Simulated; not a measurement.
# Cu4K2O8, PBE +U: a self-consistent calculation at fixed positions

Program: an electronic-structure code (development build), plane waves with its own PAW datasets. The cell is a known structure type with other elements put in, at an estimated volume. It was generated, and needn't be a real material.

## Input

Lengths are in Å, energies in eV and positions fractional. Keys for the starting density, mixing and convergence are left out.

```yaml
crystal:
  lattice:
    - [0.0, 0.0, 3.23091235]
    - [0.0, -10.27792785, 0.0]
    - [5.01069573, 0.0, 1.61545568]
  atoms:
    - { symbol: Cu, position: [0.874, 0.935, 0.252], spin: 1.0 }
    - { symbol: Cu, position: [0.126, 0.065, 0.748], spin: 1.0 }
    - { symbol: Cu, position: [0.874, 0.565, 0.252], spin: 1.0 }
    - { symbol: Cu, position: [0.126, 0.435, 0.748], spin: 1.0 }
    - { symbol: K, position: [0.616, 0.75, 0.768] }
    - { symbol: K, position: [0.384, 0.25, 0.232] }
    - { symbol: O, position: [0.5, 0.0, 0.0] }
    - { symbol: O, position: [0.5, 0.5, 0.0] }
    - { symbol: O, position: [0.94, 0.75, 0.12] }
    - { symbol: O, position: [0.06, 0.25, 0.88] }
    - { symbol: O, position: [0.764, 0.1, 0.472] }
    - { symbol: O, position: [0.236, 0.9, 0.528] }
    - { symbol: O, position: [0.764, 0.4, 0.472] }
    - { symbol: O, position: [0.236, 0.6, 0.528] }
kpoints:
  mp_grid: { grid: [6, 2, 4], shift: [0.0, 0.5, 0.0] }
magnetization:
  spin_polarized: true
scf:
  occupations: { method: fermi_dirac }
hamiltonian:
  pseudopotentials: { kind: paw }
  xc: pbe
  hubbard:
    projectors: all-electron-ortho-atomic
    sites: [{ species: Cu, l: d, u_eff: 6.21 }]
basis:
  ecutwfc: 420
```

## Result

- Free energy: -34093.7065 eV per cell, -2435.2648 eV per atom (its zero depends on the PAW datasets)
- Energy extrapolated to zero smearing: -34093.5331 eV per cell
- Valence electrons: 142
- k-points at the start of the run: 14
- Spin: collinear
- Total spin moment of the cell: about 8.8 μB

Electrons near each atom are the smooth valence density's integral over a sphere (radii in Å: Cu 1.40, K 1.40, O 0.95). The spheres may overlap, only waves up to 11 Å⁻¹ are summed, and the values aren't ionic charges. The spin moments are the program's own, from other spheres that don't overlap.

| Atom | Electrons | Spin moment, μB |
|---|---|---|
| Cu 1 | 18.68 | 0.59 |
| Cu 2 | 18.68 | 0.59 |
| Cu 3 | 18.68 | 0.59 |
| Cu 4 | 18.68 | 0.59 |
| K 5 | 8.03 | 0.04 |
| K 6 | 8.03 | 0.04 |
| O 7 | 5.48 | 0.58 |
| O 8 | 5.48 | 0.58 |
| O 9 | 5.46 | 0.72 |
| O 10 | 5.46 | 0.72 |
| O 11 | 5.44 | 0.81 |
| O 12 | 5.44 | 0.81 |
| O 13 | 5.44 | 0.81 |
| O 14 | 5.44 | 0.81 |

Long-wave Fourier components of the smooth valence density, as its integral over the cell times exp(-iG·r), in electrons:

| h k l | d, Å | Re | Im |
|---|---|---|---|
| 0 2 0 | 5.139 | 39.0 | 0.00 |
| 0 0 1 | 5.011 | -1.81 | 0.00 |
| 0 1 1 | 4.504 | 17.9 | 0.00 |
| 0 1 -1 | 4.504 | -17.9 | 0.00 |
| 0 2 1 | 3.588 | -5.06 | 0.00 |
| 0 2 -1 | 3.588 | -5.06 | 0.00 |
| 1 0 0 | 3.075 | 34.2 | 0.00 |
| 1 0 1 | 3.075 | 34.2 | 0.00 |
| 1 1 0 | 2.946 | -15.9 | 0.00 |
| 1 1 1 | 2.946 | 15.9 | 0.00 |
| 1 -1 0 | 2.946 | 15.9 | 0.00 |
| 1 -1 1 | 2.946 | -15.9 | 0.00 |
| 0 3 1 | 2.828 | 53.8 | 0.00 |
| 0 3 -1 | 2.828 | -53.8 | 0.00 |

This state isn't known to be the ground state.
